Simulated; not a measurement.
# Mn2, a composed functional: a self-consistent calculation at fixed positions

Program: an electronic-structure code (development build), plane waves with its own PAW datasets. The cell is a known structure type with other elements put in, at an estimated volume. It was generated, and needn't be a real material.

## Input

Lengths are in Å, energies in eV and positions fractional. Keys for the starting density, mixing and convergence are left out.

```yaml
crystal:
  lattice:
    - [0.0, 1.923685, 1.923685]
    - [3.84737, 0.0, 3.84737]
    - [1.923685, 1.923685, 0.0]
  atoms:
    - { symbol: Mn, position: [0.0, 0.0, 0.0], spin: 4.5 }
    - { symbol: Mn, position: [0.0, 0.5, 0.0], spin: -4.5 }
kpoints:
  mp_grid: { grid: [8, 4, 8], shift: [0.0, 0.5, 0.0] }
magnetization:
  spin_polarized: true
scf:
  occupations: { method: fermi_dirac }
hamiltonian:
  pseudopotentials: { kind: paw }
  xc:
    exchange: { pbe: { weight: 1.0, kappa: 1.256, mu: 0.1589 } }
    correlation: { pbe: { weight: 1.0, beta: 0.0769 } }
basis:
  ecutwfc: 420
```

## Result

- Free energy: -7754.5481 eV per cell, -3877.2741 eV per atom (its zero depends on the PAW datasets)
- Energy extrapolated to zero smearing: -7754.4987 eV per cell
- Valence electrons: 30
- k-points at the start of the run: 128 (the crystal's symmetry wasn't imposed)
- Spin: collinear
- Total spin moment of the cell: about 0.0 μB

Electrons near each atom are the smooth valence density's integral over a sphere (radii in Å: Mn 1.40). The spheres may overlap, only waves up to 11 Å⁻¹ are summed, and the values aren't ionic charges. The spin moments are the program's own, from other spheres that don't overlap.

| Atom | Electrons | Spin moment, μB |
|---|---|---|
| Mn 1 | 14.42 | 2.95 |
| Mn 2 | 14.42 | -2.95 |

Long-wave Fourier components of the smooth valence density, as its integral over the cell times exp(-iG·r), in electrons:

| h k l | d, Å | Re | Im |
|---|---|---|---|
| 0 0 1 | 2.221 | 16.5 | 0.00 |
| 0 2 0 | 2.221 | 16.5 | 0.00 |
| 1 0 0 | 2.221 | 16.5 | 0.00 |
| 1 2 1 | 2.221 | 16.5 | 0.00 |
| 0 2 1 | 1.924 | 14.3 | 0.00 |
| 1 0 1 | 1.924 | 14.3 | 0.00 |
| 1 2 0 | 1.924 | 14.3 | 0.00 |
| 1 2 2 | 1.360 | 8.85 | 0.00 |
| 1 4 1 | 1.360 | 8.93 | 0.00 |
| 1 -2 0 | 1.360 | 8.93 | 0.00 |
| 2 2 1 | 1.360 | 8.85 | 0.00 |
| 0 2 -1 | 1.360 | 8.93 | 0.00 |
| 1 0 -1 | 1.360 | 8.85 | 0.00 |
| 0 4 1 | 1.160 | 6.28 | 0.00 |

This state isn't known to be the ground state.
